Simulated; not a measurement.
# Mg2TlLi, a composed functional: a self-consistent calculation at fixed positions

Program: an electronic-structure code (development build), plane waves with its own PAW datasets. The cell is a known structure type with other elements put in, at an estimated volume, with no exact symmetry. It was generated, and needn't be a real material.

## Input

Lengths are in Å, energies in eV and positions fractional. Keys for the starting density, mixing and convergence are left out.

```yaml
crystal:
  lattice:
    - [-0.01293746, 3.36733151, 3.35706606]
    - [3.38986789, 0.01004031, 3.33408829]
    - [3.42129224, 3.37577808, -0.02138404]
  atoms:
    - { symbol: Mg, position: [0.261228, 0.245743, 0.262728] }
    - { symbol: Mg, position: [0.750169, 0.738097, 0.746823] }
    - { symbol: Tl, position: [0.013432, 0.9826, 0.006258] }
    - { symbol: Li, position: [0.514147, 0.497883, 0.507759] }
kpoints:
  mp_grid: { grid: [5, 5, 5], shift: [0.0, 0.0, 0.5] }
magnetization:
  spin_polarized: false
scf:
  occupations: { method: cold, width: 0.0157 }
  lower_state_search: "off"
hamiltonian:
  pseudopotentials: { kind: paw }
  xc:
    exchange: { pbe: { weight: 1.0, kappa: 0.635, mu: 0.2238 } }
    correlation: pbe
basis:
  ecutwfc: 420
```

## Result

- Free energy: -15494.2211 eV per cell, -3873.5553 eV per atom (its zero depends on the PAW datasets)
- Energy extrapolated to zero smearing: -15494.2211 eV per cell
- Valence electrons: 36
- k-points at the start of the run: 63
- Spin: not polarised

Electrons near each atom are the smooth valence density's integral over a sphere (radii in Å: Mg 1.40, Tl 1.40, Li 1.40). The spheres may overlap, only waves up to 11 Å⁻¹ are summed, and the values aren't ionic charges.

| Atom | Electrons |
|---|---|
| Mg 1 | 8.96 |
| Mg 2 | 8.96 |
| Tl 3 | 11.50 |
| Li 4 | 2.67 |

Long-wave Fourier components of the smooth valence density, as its integral over the cell times exp(-iG·r), in electrons:

| h k l | d, Å | Re | Im |
|---|---|---|---|
| 0 0 1 | 3.924 | 5.91 | -0.22 |
| 1 0 0 | 3.911 | 6.12 | -0.53 |
| 1 1 1 | 3.891 | 8.41 | 0.12 |
| 0 1 0 | 3.876 | 6.21 | 0.91 |
| 0 1 1 | 3.412 | -5.08 | 0.17 |
| 1 0 1 | 3.366 | -5.13 | -0.26 |
| 1 1 0 | 3.356 | -5.12 | -0.18 |
| 1 0 -1 | 2.408 | 19.4 | -0.37 |
| 1 1 2 | 2.403 | 19.2 | -1.12 |
| 1 -1 0 | 2.390 | 19.2 | -2.23 |
| 2 1 1 | 2.377 | 19.0 | -1.47 |
| 1 2 1 | 2.377 | 19.1 | 0.74 |
| 0 1 -1 | 2.376 | 19.1 | 1.86 |
| 0 1 2 | 2.062 | 3.86 | 0.24 |

This state isn't known to be the ground state.
